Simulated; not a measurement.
# Hg10Na5, PBE: a self-consistent calculation at fixed positions

Program: an electronic-structure code (development build), plane waves with its own PAW datasets. The cell is a slab in vacuum. It was generated, and needn't be a real material.

## Input

Lengths are in Å, energies in eV and positions fractional. Keys for the starting density, mixing and convergence are left out.

```yaml
crystal:
  lattice:
    - [4.921644, 0.0, 0.0]
    - [2.439, 4.275743, 0.0]
    - [0.0, 0.0, 31.38378299]
  atoms:
    - { symbol: Hg, position: [0.302254, 0.398369, 0.31919492] }
    - { symbol: Hg, position: [0.366987, 0.359832, 0.41362501] }
    - { symbol: Hg, position: [0.347328, 0.380044, 0.51932014] }
    - { symbol: Hg, position: [0.348378, 0.309802, 0.62846952] }
    - { symbol: Hg, position: [0.362843, 0.390573, 0.72047193] }
    - { symbol: Hg, position: [0.584438, 0.722529, 0.31388246] }
    - { symbol: Hg, position: [0.664782, 0.674627, 0.42032836] }
    - { symbol: Hg, position: [0.67872, 0.655461, 0.5187677] }
    - { symbol: Hg, position: [0.702667, 0.670408, 0.62740465] }
    - { symbol: Hg, position: [0.727944, 0.635387, 0.72915948] }
    - { symbol: Na, position: [0.044158, 0.988939, 0.27084052] }
    - { symbol: Na, position: [0.994795, 0.043108, 0.37790016] }
    - { symbol: Na, position: [0.022788, 0.017095, 0.47016985] }
    - { symbol: Na, position: [0.092866, 0.990752, 0.56983153] }
    - { symbol: Na, position: [0.027155, 0.032759, 0.67955719] }
kpoints:
  mp_grid: { grid: [4, 4, 1], shift: [0.5, 0.5, 0.0] }
magnetization:
  spin_polarized: false
scf:
  occupations: { method: fermi_dirac }
  lower_state_search: "off"
hamiltonian:
  pseudopotentials: { kind: paw }
  xc: pbe
efield:
  axis: 3
  dipole_correction: true
  amplitude: -0.279
basis:
  ecutwfc: 420
```

## Result

- Free energy: -145567.5429 eV per cell, -9704.5029 eV per atom (its zero depends on the PAW datasets)
- Energy extrapolated to zero smearing: -145567.4600 eV per cell
- Valence electrons: 245
- k-points at the start of the run: 8
- Spin: not polarised

Electrons near each atom are the smooth valence density's integral over a sphere (radii in Å: Hg 1.40, Na 1.40). The spheres may overlap, only waves up to 11 Å⁻¹ are summed, and the values aren't ionic charges.

| Atom | Electrons |
|---|---|
| Hg 1 | 18.67 |
| Hg 2 | 18.68 |
| Hg 3 | 18.66 |
| Hg 4 | 18.65 |
| Hg 5 | 18.66 |
| Hg 6 | 18.67 |
| Hg 7 | 18.67 |
| Hg 8 | 18.67 |
| Hg 9 | 18.63 |
| Hg 10 | 18.63 |
| Na 11 | 8.30 |
| Na 12 | 8.36 |
| Na 13 | 8.33 |
| Na 14 | 8.31 |
| Na 15 | 8.33 |

Long-wave Fourier components of the smooth valence density, as its integral over the cell times exp(-iG·r), in electrons:

| h k l | d, Å | Re | Im |
|---|---|---|---|
| 0 0 1 | 31.384 | -153 | 11.7 |
| 0 0 2 | 15.692 | -7.03 | 3.09 |
| 0 0 3 | 10.461 | 54.3 | -18.1 |
| 0 0 4 | 7.846 | 5.49 | 4.74 |
| 0 0 5 | 6.277 | -37.4 | 11.0 |
| 0 0 6 | 5.231 | 0.47 | 2.07 |
| 0 0 7 | 4.483 | 23.2 | -13.9 |
| 0 1 0 | 4.276 | -51.3 | 7.83 |
| 1 0 0 | 4.275 | -43.2 | -6.23 |
| 1 1 0 | 4.256 | -25.1 | -1.51 |
| 0 1 1 | 4.237 | 35.3 | -18.4 |
| 0 1 -1 | 4.237 | 25.5 | 12.5 |
| 1 0 1 | 4.236 | 18.0 | 2.06 |
| 1 0 -1 | 4.236 | 38.2 | 5.92 |

This state isn't known to be the ground state.
